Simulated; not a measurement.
# Pr2Si4Cr4, PBE: a self-consistent calculation at fixed positions

Program: an electronic-structure code (development build), plane waves with its own PAW datasets. The cell is a known structure type with other elements put in, at an estimated volume. It was generated, and needn't be a real material.

## Input

Lengths are in Å, energies in eV and positions fractional. Keys for the starting density, mixing and convergence are left out.

```yaml
crystal:
  lattice:
    - [4.10228826, 7.10536687, 0.0]
    - [-2.05114413, 3.55268343, 0.0]
    - [0.0, 0.0, 7.12234222]
  atoms:
    - { symbol: Pr, position: [0.0, 0.0, 0.0], spin: 2.0 }
    - { symbol: Pr, position: [0.5, 0.0, 0.0], spin: -2.0 }
    - { symbol: Si, position: [0.166665, 0.33334, 0.2617] }
    - { symbol: Si, position: [0.666665, 0.33334, 0.2617] }
    - { symbol: Si, position: [0.333335, 0.66666, 0.7383] }
    - { symbol: Si, position: [0.833335, 0.66666, 0.7383] }
    - { symbol: Cr, position: [0.166665, 0.33334, 0.6298], spin: 3.0 }
    - { symbol: Cr, position: [0.666665, 0.33334, 0.6298], spin: -3.0 }
    - { symbol: Cr, position: [0.333335, 0.66666, 0.3702], spin: 3.0 }
    - { symbol: Cr, position: [0.833335, 0.66666, 0.3702], spin: -3.0 }
kpoints:
  mp_grid: { grid: [3, 5, 3], shift: [0.0, 0.5, 0.5] }
magnetization:
  spin_polarized: true
scf:
  occupations: { method: gaussian, width: 0.0184 }
hamiltonian:
  pseudopotentials: { kind: paw }
  xc: pbe
basis:
  ecutwfc: 420
```

## Result

- Free energy: -29923.3563 eV per cell, -2992.3356 eV per atom (its zero depends on the PAW datasets)
- Energy extrapolated to zero smearing: -29923.3558 eV per cell
- Valence electrons: 98
- k-points at the start of the run: 23
- Spin: collinear
- Total spin moment of the cell: about 0.0 μB

Electrons near each atom are the smooth valence density's integral over a sphere (radii in Å: Pr 1.40, Si 1.40, Cr 1.40). The spheres may overlap, only waves up to 11 Å⁻¹ are summed, and the values aren't ionic charges. The spin moments are the program's own, from other spheres that don't overlap.

| Atom | Electrons | Spin moment, μB |
|---|---|---|
| Pr 1 | 10.42 | 1.98 |
| Pr 2 | 10.42 | -1.98 |
| Si 3 | 3.50 | 0.11 |
| Si 4 | 3.50 | 0.11 |
| Si 5 | 3.50 | -0.11 |
| Si 6 | 3.50 | -0.11 |
| Cr 7 | 13.18 | 2.69 |
| Cr 8 | 13.18 | 2.68 |
| Cr 9 | 13.18 | -2.69 |
| Cr 10 | 13.18 | -2.68 |

Long-wave Fourier components of the smooth valence density, as its integral over the cell times exp(-iG·r), in electrons:

| h k l | d, Å | Re | Im |
|---|---|---|---|
| 0 0 1 | 7.122 | -14.4 | 0.00 |
| 0 0 2 | 3.561 | 4.70 | 0.00 |
| 2 0 0 | 3.553 | -10.1 | 0.00 |
| 0 1 0 | 3.553 | -10.2 | 0.00 |
| 2 1 0 | 3.553 | -10.2 | 0.00 |
| 2 0 1 | 3.179 | 45.5 | 0.00 |
| 2 0 -1 | 3.179 | 5.41 | 0.00 |
| 0 1 1 | 3.179 | 45.5 | 0.00 |
| 0 1 -1 | 3.179 | 5.38 | 0.00 |
| 2 1 1 | 3.179 | 5.39 | 0.00 |
| 2 1 -1 | 3.179 | 45.5 | 0.00 |
| 2 0 2 | 2.515 | -17.5 | 0.00 |
| 2 0 -2 | 2.515 | 38.5 | 0.00 |
| 0 1 2 | 2.515 | -17.5 | 0.00 |

This state isn't known to be the ground state. An open f shell has many self-consistent states, and a run often ends in a higher one.
